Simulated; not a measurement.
# Cl6Sc2, a composed functional: a self-consistent calculation at fixed positions

Program: an electronic-structure code (development build), plane waves with its own PAW datasets. The cell is disordered. It was generated, and needn't be a real material. It carries a charge of -1 e.

## Input

Lengths are in Å, energies in eV and positions fractional. Keys for the starting density, mixing and convergence are left out.

```yaml
crystal:
  lattice:
    - [6.646298, 0.346255, -0.775633]
    - [0.735343, 6.853866, 0.716394]
    - [0.120578, -0.963315, 5.095603]
  atoms:
    - { symbol: Cl, position: [0.739172, 0.139448, 0.824928] }
    - { symbol: Cl, position: [0.377949, 0.345863, 0.632344] }
    - { symbol: Cl, position: [0.596015, 0.067416, 0.299703] }
    - { symbol: Cl, position: [0.297112, 0.024854, 0.881306] }
    - { symbol: Cl, position: [0.506683, 0.452018, 0.141275] }
    - { symbol: Cl, position: [0.247098, 0.814386, 0.305532] }
    - { symbol: Sc, position: [0.673942, 0.689478, 0.670225] }
    - { symbol: Sc, position: [0.020403, 0.419773, 0.177277] }
kpoints:
  mp_grid: { grid: [3, 3, 4], shift: [0.0, 0.5, 0.0] }
magnetization:
  spin_polarized: false
scf:
  occupations: { method: cold, width: 0.0318 }
  lower_state_search: "off"
hamiltonian:
  pseudopotentials: { kind: paw }
  xc: { exchange: r2scan, correlation: pbe }
total_charge: -1
basis:
  ecutwfc: 500
```

## Result

- Free energy: -10780.2619 eV per cell, -1347.5327 eV per atom (its zero depends on the PAW datasets)
- Energy extrapolated to zero smearing: -10780.2611 eV per cell
- Valence electrons: 65
- k-points at the start of the run: 19
- Spin: not polarised

Electrons near each atom are the smooth valence density's integral over a sphere (radii in Å: Cl 1.28, Sc 1.40). The spheres may overlap, only waves up to 11 Å⁻¹ are summed, and the values aren't ionic charges.

| Atom | Electrons |
|---|---|
| Cl 1 | 6.17 |
| Cl 2 | 6.18 |
| Cl 3 | 6.14 |
| Cl 4 | 6.15 |
| Cl 5 | 6.19 |
| Cl 6 | 6.15 |
| Sc 7 | 8.96 |
| Sc 8 | 8.99 |

Long-wave Fourier components of the smooth valence density, as the integral over the cell of the density times exp(-iG·r), in electrons:

| h k l | d, Å | Re | Im |
|---|---|---|---|
| 0 1 0 | 6.843 | -2.78 | -5.29 |
| 1 0 0 | 6.603 | -12.7 | 0.49 |
| 0 0 1 | 5.150 | 2.36 | -2.13 |
| 1 1 0 | 5.116 | -4.76 | -0.95 |
| 1 -1 0 | 4.455 | -3.46 | -0.78 |
| 0 1 -1 | 4.252 | 1.52 | -11.6 |
| 1 0 -1 | 4.251 | 11.6 | 4.42 |
| 0 1 1 | 3.990 | -0.91 | -1.36 |
| 1 0 1 | 3.894 | -2.74 | -7.22 |
| 1 1 -1 | 3.867 | -0.17 | -0.86 |
| 1 1 1 | 3.431 | 3.83 | -4.83 |
| 0 2 0 | 3.421 | 4.18 | 1.71 |
| 1 -1 -1 | 3.399 | -7.58 | -15.2 |
| 1 -1 1 | 3.340 | -2.97 | 14.0 |

This state isn't known to be the ground state.
